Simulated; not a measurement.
# Ag3SI, r2SCAN: a self-consistent calculation at fixed positions

Program: an electronic-structure code (development build), plane waves with its own PAW datasets. The cell is disordered. It was generated, and needn't be a real material.

## Input

Lengths are in Å, energies in eV and positions fractional. Keys for the starting density, mixing and convergence are left out.

```yaml
crystal:
  lattice:
    - [4.895076, 0.157188, -0.015985]
    - [-0.195825, 4.4758, 0.568935]
    - [-0.89879, -0.552272, 5.38418]
  atoms:
    - { symbol: Ag, position: [0.342133, 0.985629, 0.943274] }
    - { symbol: Ag, position: [0.175237, 0.586041, 0.49822] }
    - { symbol: Ag, position: [0.941644, 0.483967, 0.956858] }
    - { symbol: S, position: [0.878953, 0.975678, 0.187064] }
    - { symbol: I, position: [0.632723, 0.173082, 0.534555] }
kpoints:
  mp_grid: { grid: [4, 4, 4], shift: [0.5, 0.5, 0.0] }
magnetization:
  spin_polarized: false
scf:
  occupations: { method: fermi_dirac }
  lower_state_search: "off"
hamiltonian:
  pseudopotentials: { kind: paw }
  xc: r2scan
basis:
  ecutwfc: 500
```

## Result

- Free energy: -31244.7843 eV per cell, -6248.9569 eV per atom (its zero depends on the PAW datasets)
- Energy extrapolated to zero smearing: -31244.7778 eV per cell
- Valence electrons: 80
- k-points at the start of the run: 32
- Spin: not polarised

Electrons near each atom are the smooth valence density's integral over a sphere (radii in Å: Ag 1.40, S 1.32, I 1.40). The spheres may overlap, only waves up to 11 Å⁻¹ are summed, and the values aren't ionic charges.

| Atom | Electrons |
|---|---|
| Ag 1 | 17.91 |
| Ag 2 | 17.90 |
| Ag 3 | 17.98 |
| S 4 | 5.28 |
| I 5 | 15.10 |

Long-wave Fourier components of the smooth valence density, as the integral over the cell of the density times exp(-iG·r), in electrons:

| h k l | d, Å | Re | Im |
|---|---|---|---|
| 0 0 1 | 5.404 | 2.89 | 8.77 |
| 1 0 0 | 4.826 | 7.51 | -8.90 |
| 0 1 0 | 4.514 | -3.14 | -3.10 |
| 1 0 -1 | 3.948 | 4.99 | 2.30 |
| 0 1 1 | 3.515 | 10.4 | 2.14 |
| 0 1 -1 | 3.415 | 5.02 | 3.12 |
| 1 0 1 | 3.330 | 9.91 | -3.87 |
| 1 -1 0 | 3.308 | -40.8 | -7.98 |
| 1 1 0 | 3.285 | -11.8 | 8.05 |
| 1 -1 -1 | 3.012 | -4.39 | -6.09 |
| 1 1 -1 | 2.933 | -25.0 | -30.7 |
| 0 0 2 | 2.702 | 37.3 | 8.54 |
| 1 1 1 | 2.697 | -13.8 | -39.2 |
| 1 -1 1 | 2.663 | 7.07 | -23.6 |

This state isn't known to be the ground state.
